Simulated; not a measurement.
# CePtGa2, PBE: a self-consistent calculation at fixed positions

Program: an electronic-structure code (development build), plane waves with its own PAW datasets. The cell is a known structure type with other elements put in, then strained and with its atoms displaced. It was generated, and needn't be a real material.

## Input

Lengths are in Å, energies in eV and positions fractional. Keys for the starting density, mixing and convergence are left out.

```yaml
crystal:
  lattice:
    - [-0.027315, 3.389976, 3.49773]
    - [3.38796, 0.068872, 3.401543]
    - [3.427827, 3.333656, 0.029005]
  atoms:
    - { symbol: Ce, position: [0.951955, 0.03981, 0.040354] }
    - { symbol: Pt, position: [0.398137, 0.510057, 0.512401] }
    - { symbol: Ga, position: [0.261755, 0.2628, 0.246823] }
    - { symbol: Ga, position: [0.747873, 0.682113, 0.730548] }
kpoints:
  mp_grid: { grid: [5, 5, 5], shift: [0.5, 0.0, 0.5] }
magnetization:
  spin_polarized: false
scf:
  occupations: { method: fermi_dirac }
  lower_state_search: "off"
hamiltonian:
  pseudopotentials: { kind: paw }
  xc: pbe
basis:
  ecutwfc: 420
```

## Result

- Free energy: -26665.9345 eV per cell, -6666.4836 eV per atom (its zero depends on the PAW datasets)
- Energy extrapolated to zero smearing: -26665.8437 eV per cell
- Valence electrons: 56
- k-points at the start of the run: 63
- Spin: not polarised

Electrons near each atom are the smooth valence density's integral over a sphere (radii in Å: Ce 1.40, Pt 1.40, Ga 1.40). The spheres may overlap, only waves up to 11 Å⁻¹ are summed, and the values aren't ionic charges.

| Atom | Electrons |
|---|---|
| Ce 1 | 9.57 |
| Pt 2 | 16.93 |
| Ga 3 | 12.15 |
| Ga 4 | 12.26 |

Long-wave Fourier components of the smooth valence density, as its integral over the cell times exp(-iG·r), in electrons:

| h k l | d, Å | Re | Im |
|---|---|---|---|
| 1 0 0 | 3.987 | -5.23 | -5.95 |
| 1 1 1 | 3.946 | 1.70 | -6.30 |
| 0 0 1 | 3.899 | -7.89 | -0.73 |
| 0 1 0 | 3.840 | -11.9 | -1.72 |
| 1 1 0 | 3.433 | -2.61 | 4.25 |
| 0 1 1 | 3.421 | -1.09 | -8.96 |
| 1 0 1 | 3.326 | -3.67 | 5.82 |
| 1 0 -1 | 2.447 | 24.9 | 5.62 |
| 2 1 1 | 2.434 | 20.9 | 10.8 |
| 1 2 1 | 2.400 | 22.1 | 7.26 |
| 1 1 2 | 2.390 | 24.1 | 6.32 |
| 1 -1 0 | 2.380 | 23.6 | 3.68 |
| 0 1 -1 | 2.345 | 25.8 | 1.67 |
| 2 1 0 | 2.096 | 4.21 | -5.25 |

This state isn't known to be the ground state.
